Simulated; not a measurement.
# CuMnS2, r2SCAN: a self-consistent calculation at fixed positions

Program: an electronic-structure code (development build), plane waves with its own PAW datasets. The cell is a known structure type with other elements put in, then strained and with its atoms displaced. It was generated, and needn't be a real material.

## Input

Lengths are in Å, energies in eV and positions fractional. Keys for the starting density, mixing and convergence are left out.

```yaml
crystal:
  lattice:
    - [-0.017926, 3.395568, -0.031904]
    - [3.291008, -1.714971, 0.029113]
    - [1.737551, 0.053899, -6.787315]
  atoms:
    - { symbol: Cu, position: [0.539966, 0.007034, 0.501552] }
    - { symbol: Mn, position: [0.032942, 0.048119, 0.014667] }
    - { symbol: S, position: [0.449415, 0.875885, 0.853206] }
    - { symbol: S, position: [0.618847, 0.236661, 0.132001] }
kpoints:
  mp_grid: { grid: [6, 6, 3], shift: [0.5, 0.5, 0.0] }
magnetization:
  spin_polarized: false
scf:
  occupations: { method: fermi_dirac }
  lower_state_search: "off"
hamiltonian:
  pseudopotentials: { kind: paw }
  xc: r2scan
basis:
  ecutwfc: 500
```

## Result

- Free energy: -12345.4468 eV per cell, -3086.3617 eV per atom (its zero depends on the PAW datasets)
- Energy extrapolated to zero smearing: -12345.3767 eV per cell
- Valence electrons: 46
- k-points at the start of the run: 54
- Spin: not polarised

Electrons near each atom are the smooth valence density's integral over a sphere (radii in Å: Cu 1.40, Mn 1.40, S 1.32). The spheres may overlap, only waves up to 11 Å⁻¹ are summed, and the values aren't ionic charges.

| Atom | Electrons |
|---|---|
| Cu 1 | 18.11 |
| Mn 2 | 15.55 |
| S 3 | 5.55 |
| S 4 | 5.79 |

Long-wave Fourier components of the smooth valence density, as its integral over the cell times exp(-iG·r), in electrons:

| h k l | d, Å | Re | Im |
|---|---|---|---|
| 0 0 1 | 6.793 | 2.40 | -0.77 |
| 0 0 2 | 3.397 | 25.1 | -2.48 |
| 0 1 1 | 3.198 | -7.27 | -2.62 |
| 0 1 0 | 3.183 | 27.5 | -4.74 |
| 1 -1 0 | 3.014 | -8.16 | 3.40 |
| 1 0 0 | 2.977 | -8.23 | 2.39 |
| 1 0 1 | 2.868 | 22.7 | -6.55 |
| 1 -1 -1 | 2.862 | 23.5 | -0.93 |
| 0 1 2 | 2.671 | 18.4 | -4.39 |
| 1 -1 1 | 2.659 | 19.2 | -3.65 |
| 0 1 -1 | 2.644 | -0.65 | -3.08 |
| 1 0 -1 | 2.605 | 19.1 | -3.39 |
| 1 0 2 | 2.400 | -2.35 | -0.11 |
| 1 -1 -2 | 2.374 | -2.16 | 4.88 |

This state isn't known to be the ground state.
